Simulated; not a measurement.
# HGeSrBr, HSE06 with spin-orbit coupling: a self-consistent calculation at fixed positions

Program: an electronic-structure code (development build), plane waves with its own PAW datasets. The cell is a known structure type with other elements put in, at an estimated volume. It was generated, and needn't be a real material.

## Input

Lengths are in Å, energies in eV and positions fractional. Keys for the starting density, mixing and convergence are left out.

```yaml
crystal:
  lattice:
    - [2.237214, 3.874967, 0.0]
    - [-2.237214, 3.874967, 0.0]
    - [0.0, 0.0, 5.285577]
  atoms:
    - { symbol: H, position: [0.6667, 0.6666, 0.9067] }
    - { symbol: Ge, position: [0.3333, 0.3334, 0.4352] }
    - { symbol: Sr, position: [0.0, 0.0, 0.0] }
    - { symbol: Br, position: [0.6667, 0.6666, 0.5567] }
kpoints:
  mp_grid: { grid: [3, 3, 2], shift: [0, 0, 0] }
magnetization:
  noncollinear: true
  spin_orbit: true
scf:
  occupations: { method: fermi_dirac }
hamiltonian:
  pseudopotentials: { kind: paw_fr }
  xc: hse06
basis:
  ecutwfc: 420
```

## Result

The hybrid ran on the mesh above. Its free energy and density were then corrected to a 5×5×4 mesh, by adding the change that a PBE run showed between the two meshes.

- Free energy: -10640.1077 eV per cell, -2660.0269 eV per atom (its zero depends on the PAW datasets)
- Valence electrons: 32
- k-points at the start of the run: 8
- Spin: spinor wavefunctions, with every site's spin moment under 0.01 μB

Electrons near each atom are the smooth valence density's integral over a sphere (radii in Å: H 0.66, Ge 1.40, Sr 1.40, Br 1.40). The spheres may overlap, only waves up to 11 Å⁻¹ are summed, and the values aren't ionic charges.

| Atom | Electrons |
|---|---|
| H 1 | 0.65 |
| Ge 2 | 12.69 |
| Sr 3 | 7.93 |
| Br 4 | 6.18 |

Long-wave Fourier components of the smooth valence density, as its integral over the cell times exp(-iG·r), in electrons:

| h k l | d, Å | Re | Im |
|---|---|---|---|
| 0 0 1 | 5.286 | -7.77 | -2.53 |
| 0 1 0 | 3.875 | -2.16 | -5.21 |
| 1 0 0 | 3.875 | -2.16 | -5.21 |
| 1 1 0 | 3.875 | -2.16 | 5.21 |
| 0 1 1 | 3.125 | 5.84 | 7.23 |
| 0 1 -1 | 3.125 | 15.0 | 4.73 |
| 1 0 1 | 3.125 | 5.83 | 7.23 |
| 1 0 -1 | 3.125 | 15.0 | 4.73 |
| 1 1 1 | 3.125 | 15.0 | -4.73 |
| 1 1 -1 | 3.125 | 5.83 | -7.23 |
| 0 0 2 | 2.643 | 11.9 | 5.44 |
| 1 2 0 | 2.237 | 12.9 | 0.00 |
| 1 -1 0 | 2.237 | 12.9 | 0.00 |
| 2 1 0 | 2.237 | 12.9 | 0.00 |

This state isn't known to be the ground state.
